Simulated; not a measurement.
# Si2Hf2Se2, r2SCAN: a self-consistent calculation at fixed positions

Program: an electronic-structure code (development build), plane waves with its own PAW datasets. The cell is a known structure type with other elements put in, then strained and with its atoms displaced. It was generated, and needn't be a real material.

## Input

Lengths are in Å, energies in eV and positions fractional. Keys for the starting density, mixing and convergence are left out.

```yaml
crystal:
  lattice:
    - [3.671877, 0.033217, 0.006916]
    - [0.033217, 3.668302, 0.017806]
    - [0.015212, 0.039163, 7.961634]
  atoms:
    - { symbol: Si, position: [0.973189, 0.034215, 0.992394] }
    - { symbol: Si, position: [0.478934, 0.514901, 0.024485] }
    - { symbol: Hf, position: [0.945145, 0.522025, 0.276995] }
    - { symbol: Hf, position: [0.469939, 0.022397, 0.736866] }
    - { symbol: Se, position: [0.961241, 0.512699, 0.647617] }
    - { symbol: Se, position: [0.487737, 0.071123, 0.392887] }
kpoints:
  mp_grid: { grid: [5, 5, 3], shift: [0.5, 0.0, 0.0] }
magnetization:
  spin_polarized: false
scf:
  occupations: { method: cold, width: 0.0936 }
  lower_state_search: "off"
hamiltonian:
  pseudopotentials: { kind: paw }
  xc: r2scan
basis:
  ecutwfc: 500
```

## Result

- Free energy: -43706.2702 eV per cell, -7284.3784 eV per atom (its zero depends on the PAW datasets)
- Energy extrapolated to zero smearing: -43706.2702 eV per cell
- Valence electrons: 92
- k-points at the start of the run: 38
- Spin: not polarised

Electrons near each atom are the smooth valence density's integral over a sphere (radii in Å: Si 1.40, Hf 1.40, Se 1.40). The spheres may overlap, only waves up to 11 Å⁻¹ are summed, and the values aren't ionic charges.

| Atom | Electrons |
|---|---|
| Si 1 | 3.51 |
| Si 2 | 3.52 |
| Hf 3 | 24.02 |
| Hf 4 | 24.08 |
| Se 5 | 15.38 |
| Se 6 | 15.38 |

Long-wave Fourier components of the smooth valence density, as its integral over the cell times exp(-iG·r), in electrons:

| h k l | d, Å | Re | Im |
|---|---|---|---|
| 0 0 1 | 7.961 | -20.1 | 2.56 |
| 0 0 2 | 3.981 | -36.0 | 3.19 |
| 1 0 0 | 3.671 | -1.16 | 5.03 |
| 0 1 0 | 3.668 | -1.19 | -4.59 |
| 0 1 1 | 3.344 | 1.59 | 23.9 |
| 1 0 1 | 3.339 | 7.69 | -20.5 |
| 1 0 -1 | 3.329 | -5.96 | 17.1 |
| 0 1 -1 | 3.319 | -0.91 | -17.8 |
| 0 1 2 | 2.711 | 8.27 | 10.0 |
| 1 0 2 | 2.704 | -2.90 | -14.5 |
| 1 0 -2 | 2.694 | -4.46 | 8.50 |
| 0 1 -2 | 2.684 | 0.19 | -12.2 |
| 0 0 3 | 2.654 | 26.4 | -7.21 |
| 1 1 0 | 2.619 | -48.9 | -2.05 |

This state isn't known to be the ground state.
